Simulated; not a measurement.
# Ga4Pr2, PBE +U: a self-consistent calculation at fixed positions

Program: an electronic-structure code (development build), plane waves with its own PAW datasets. The cell matches entry 1523114 of the Crystallography Open Database, at 1.024 times its volume per atom.

## Input

Lengths are in Å, energies in eV and positions fractional. Keys for the starting density, mixing and convergence are left out.

```yaml
crystal:
  lattice:
    - [4.31377783, 0.0, 0.0]
    - [-2.15688892, 3.73584247, 0.0]
    - [0.0, 0.0, 8.63965037]
  atoms:
    - { symbol: Ga, position: [0.3333, 0.6667, 0.25] }
    - { symbol: Ga, position: [0.3333, 0.6667, 0.75] }
    - { symbol: Ga, position: [0.6666, 0.3333, 0.25] }
    - { symbol: Ga, position: [0.6666, 0.3333, 0.75] }
    - { symbol: Pr, position: [0.0, 0.0, 0.0], spin: 2, spin_axis: [0.0, 0.0, 1.0] }
    - { symbol: Pr, position: [0.0, 0.0, 0.5], spin: -2, spin_axis: [0.0, 0.0, 1.0] }
kpoints:
  mp_grid: { grid: [5, 5, 2], shift: [0.0, 0.0, 0.0] }
magnetization:
  noncollinear: true
  spin_orbit: false
scf:
  occupations: { method: fermi_dirac }
hamiltonian:
  pseudopotentials: { kind: paw }
  xc: pbe
  hubbard:
    projectors: all-electron-ortho-atomic
    sites: [{ species: Pr, l: f, u_eff: 4.02 }]
basis:
  ecutwfc: 420
```

## Result

- Free energy: -29003.4125 eV per cell, -4833.9021 eV per atom (its zero depends on the PAW datasets)
- Energy extrapolated to zero smearing: -29003.3735 eV per cell
- Valence electrons: 78
- k-points at the start of the run: 18
- Spin: spinor wavefunctions
- Total spin moment of the cell: about (0.0, 0.0, 0.0) μB

Electrons near each atom are the smooth valence density's integral over a sphere (radii in Å: Ga 1.40, Pr 1.40). The spheres may overlap, only waves up to 11 Å⁻¹ are summed, and the values aren't ionic charges. The spin moments are the program's own, under a smooth weight round each atom that overlaps its neighbours', so an atom can show some of a neighbour's spin and they needn't add up to the total.

| Atom | Electrons | Spin moment (x, y, z), μB |
|---|---|---|
| Ga 1 | 12.22 | 0.00, 0.00, 0.00 |
| Ga 2 | 12.22 | 0.00, 0.00, 0.00 |
| Ga 3 | 12.22 | 0.00, 0.00, 0.00 |
| Ga 4 | 12.22 | 0.00, 0.00, 0.00 |
| Pr 5 | 10.33 | 0.00, 0.00, 1.87 |
| Pr 6 | 10.33 | 0.00, 0.00, -1.87 |

Eigenvalues of the Hubbard occupation matrices (spin and orbital together):

- Pr 5 4f: 0.00 0.00 0.00 0.00 0.00 0.00 0.00 0.01 0.01 0.01 0.01 0.01 0.99 0.99
- Pr 6 4f: 0.00 0.00 0.00 0.00 0.00 0.00 0.00 0.01 0.01 0.01 0.01 0.01 0.99 0.99

Long-wave Fourier components of the smooth valence density, as its integral over the cell times exp(-iG·r), in electrons:

| h k l | d, Å | Re | Im |
|---|---|---|---|
| 0 0 2 | 4.320 | -26.2 | 0.00 |
| 0 1 0 | 3.736 | -5.88 | 0.00 |
| 1 -1 0 | 3.736 | -5.89 | -0.01 |
| 1 0 0 | 3.736 | -5.89 | -0.01 |
| 0 1 2 | 2.826 | 27.7 | 0.00 |
| 0 1 -2 | 2.826 | 27.7 | 0.00 |
| 1 0 2 | 2.826 | 27.7 | 0.01 |
| 1 0 -2 | 2.826 | 27.7 | 0.01 |
| 1 -1 2 | 2.826 | 27.7 | 0.01 |
| 1 -1 -2 | 2.826 | 27.7 | 0.01 |
| 0 0 4 | 2.160 | 35.1 | 0.00 |
| 1 1 0 | 2.157 | 35.1 | 0.01 |
| 1 -2 0 | 2.157 | 35.1 | 0.01 |
| 2 -1 0 | 2.157 | 35.1 | 0.02 |

This state isn't known to be the ground state. An open f shell has many self-consistent states, and a run often ends in a higher one.
